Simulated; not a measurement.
# Os4B8, PBE: a self-consistent calculation at fixed positions

Program: an electronic-structure code (development build), plane waves with its own PAW datasets. The cell is strained, with displaced atoms. It was generated, and needn't be a real material.

## Input

Lengths are in Å, energies in eV and positions fractional. Keys for the starting density, mixing and convergence are left out.

```yaml
crystal:
  lattice:
    - [4.580334, -0.008817, -0.016677]
    - [-0.010813, 5.581476, -0.004425]
    - [-0.014512, -0.00314, 4.01002]
  atoms:
    - { symbol: Os, position: [0.015143, 0.001728, 0.156156] }
    - { symbol: Os, position: [0.006095, 0.496624, 0.160229] }
    - { symbol: Os, position: [0.491085, 0.254529, 0.856814] }
    - { symbol: Os, position: [0.50406, 0.746371, 0.845471] }
    - { symbol: B, position: [0.817662, 0.002058, 0.625915] }
    - { symbol: B, position: [0.807558, 0.492973, 0.640273] }
    - { symbol: B, position: [0.193663, 0.001013, 0.632678] }
    - { symbol: B, position: [0.188701, 0.501139, 0.629893] }
    - { symbol: B, position: [0.309117, 0.246619, 0.382078] }
    - { symbol: B, position: [0.302329, 0.746409, 0.38154] }
    - { symbol: B, position: [0.694741, 0.251018, 0.380125] }
    - { symbol: B, position: [0.689277, 0.742995, 0.37368] }
kpoints:
  mp_grid: { grid: [4, 3, 5], shift: [0.0, 0.5, 0.0] }
magnetization:
  spin_polarized: false
scf:
  occupations: { method: fermi_dirac }
  lower_state_search: "off"
hamiltonian:
  pseudopotentials: { kind: paw }
  xc: pbe
basis:
  ecutwfc: 420
```

## Result

- Free energy: -46786.8979 eV per cell, -3898.9082 eV per atom (its zero depends on the PAW datasets)
- Energy extrapolated to zero smearing: -46786.8528 eV per cell
- Valence electrons: 88
- k-points at the start of the run: 31
- Spin: not polarised

Electrons near each atom are the smooth valence density's integral over a sphere (radii in Å: Os 1.40, B 1.15). The spheres may overlap, only waves up to 11 Å⁻¹ are summed, and the values aren't ionic charges.

| Atom | Electrons |
|---|---|
| Os 1 | 15.63 |
| Os 2 | 15.67 |
| Os 3 | 15.62 |
| Os 4 | 15.62 |
| B 5 | 3.59 |
| B 6 | 3.68 |
| B 7 | 3.76 |
| B 8 | 3.75 |
| B 9 | 3.76 |
| B 10 | 3.73 |
| B 11 | 3.63 |
| B 12 | 3.57 |

Long-wave Fourier components of the smooth valence density, as the integral over the cell of the density times exp(-iG·r), in electrons:

| h k l | d, Å | Re | Im |
|---|---|---|---|
| 0 1 0 | 5.581 | -0.81 | -0.57 |
| 1 0 0 | 4.580 | 0.15 | -2.11 |
| 0 0 1 | 4.010 | 15.1 | -0.38 |
| 1 -1 0 | 3.547 | 1.33 | -0.36 |
| 1 1 0 | 3.534 | -0.15 | -1.11 |
| 0 1 -1 | 3.259 | 0.46 | -0.33 |
| 0 1 1 | 3.254 | -0.69 | -0.93 |
| 1 0 -1 | 3.028 | -0.11 | 26.4 |
| 1 0 1 | 3.006 | -1.64 | -27.7 |
| 0 2 0 | 2.791 | 0.03 | 0.10 |
| 1 -1 -1 | 2.663 | 1.27 | -1.51 |
| 1 1 -1 | 2.660 | 0.00 | 0.04 |
| 1 -1 1 | 2.651 | 0.38 | 0.35 |
| 1 1 1 | 2.643 | -0.32 | 0.04 |

This state isn't known to be the ground state.
